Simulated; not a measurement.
# Ga2Ca2N2Ge2Hf2Se2, r2SCAN: a self-consistent calculation at fixed positions

Program: an electronic-structure code (development build), plane waves with its own PAW datasets. The cell is a stack of two films. It was generated, and needn't be a real material.

## Input

Lengths are in Å, energies in eV and positions fractional. Keys for the starting density, mixing and convergence are left out.

```yaml
crystal:
  lattice:
    - [3.615406, -0.011341, 0.001016]
    - [0.011341, -3.589324, -0.005313]
    - [0.004631, 0.02422, 16.484341]
  atoms:
    - { symbol: Ga, position: [0.264632, 0.223463, 0.254047] }
    - { symbol: Ga, position: [0.788853, 0.736721, 0.178443] }
    - { symbol: Ca, position: [0.271836, 0.241376, 0.0695] }
    - { symbol: Ca, position: [0.746669, 0.759652, 0.367283] }
    - { symbol: "N", position: [0.279434, 0.229574, 0.369515] }
    - { symbol: "N", position: [0.779285, 0.755134, 0.073777] }
    - { symbol: Ge, position: [0.507045, 0.436979, 0.900841] }
    - { symbol: Ge, position: [0.002665, 0.913464, 0.906108] }
    - { symbol: Hf, position: [0.020614, 0.414413, 0.538494] }
    - { symbol: Hf, position: [0.496579, 0.901548, 0.761501] }
    - { symbol: Se, position: [0.019413, 0.393607, 0.707338] }
    - { symbol: Se, position: [0.517298, 0.909776, 0.590085] }
kpoints:
  mp_grid: { grid: [5, 5, 2], shift: [0.5, 0.5, 0.0] }
magnetization:
  spin_polarized: false
scf:
  occupations: { method: fermi_dirac, width: 0.0225 }
  lower_state_search: "off"
hamiltonian:
  pseudopotentials: { kind: paw }
  xc: r2scan
basis:
  ecutwfc: 500
```

## Result

- Free energy: -63028.0854 eV per cell, -5252.3404 eV per atom (its zero depends on the PAW datasets)
- Energy extrapolated to zero smearing: -63028.0790 eV per cell
- Valence electrons: 168
- k-points at the start of the run: 26
- Spin: not polarised

Electrons near each atom are the smooth valence density's integral over a sphere (radii in Å: Ga 1.40, Ca 1.40, N 1.02, Ge 1.40, Hf 1.40, Se 1.40). The spheres may overlap, only waves up to 11 Å⁻¹ are summed, and the values aren't ionic charges.

| Atom | Electrons |
|---|---|
| Ga 1 | 12.24 |
| Ga 2 | 12.65 |
| Ca 3 | 8.59 |
| Ca 4 | 8.59 |
| N 5 | 4.75 |
| N 6 | 4.89 |
| Ge 7 | 13.17 |
| Ge 8 | 13.08 |
| Hf 9 | 23.94 |
| Hf 10 | 24.00 |
| Se 11 | 15.41 |
| Se 12 | 15.38 |

Long-wave Fourier components of the smooth valence density, as its integral over the cell times exp(-iG·r), in electrons:

| h k l | d, Å | Re | Im |
|---|---|---|---|
| 0 0 1 | 16.484 | -9.19 | 29.5 |
| 0 0 2 | 8.242 | -12.2 | -10.4 |
| 0 0 3 | 5.495 | -13.2 | 14.7 |
| 0 0 4 | 4.121 | 6.82 | -10.5 |
| 1 0 0 | 3.615 | 0.27 | -2.99 |
| 0 1 0 | 3.589 | 1.43 | 1.92 |
| 1 0 1 | 3.532 | -9.86 | -7.90 |
| 1 0 -1 | 3.531 | -12.6 | 12.7 |
| 0 1 -1 | 3.509 | 15.5 | 3.13 |
| 0 1 1 | 3.505 | 4.37 | 14.1 |
| 1 0 2 | 3.312 | 22.5 | -7.66 |
| 1 0 -2 | 3.310 | 16.8 | 11.4 |
| 0 0 5 | 3.297 | -14.6 | 39.8 |
| 0 1 -2 | 3.294 | -16.2 | -13.5 |

This state isn't known to be the ground state.
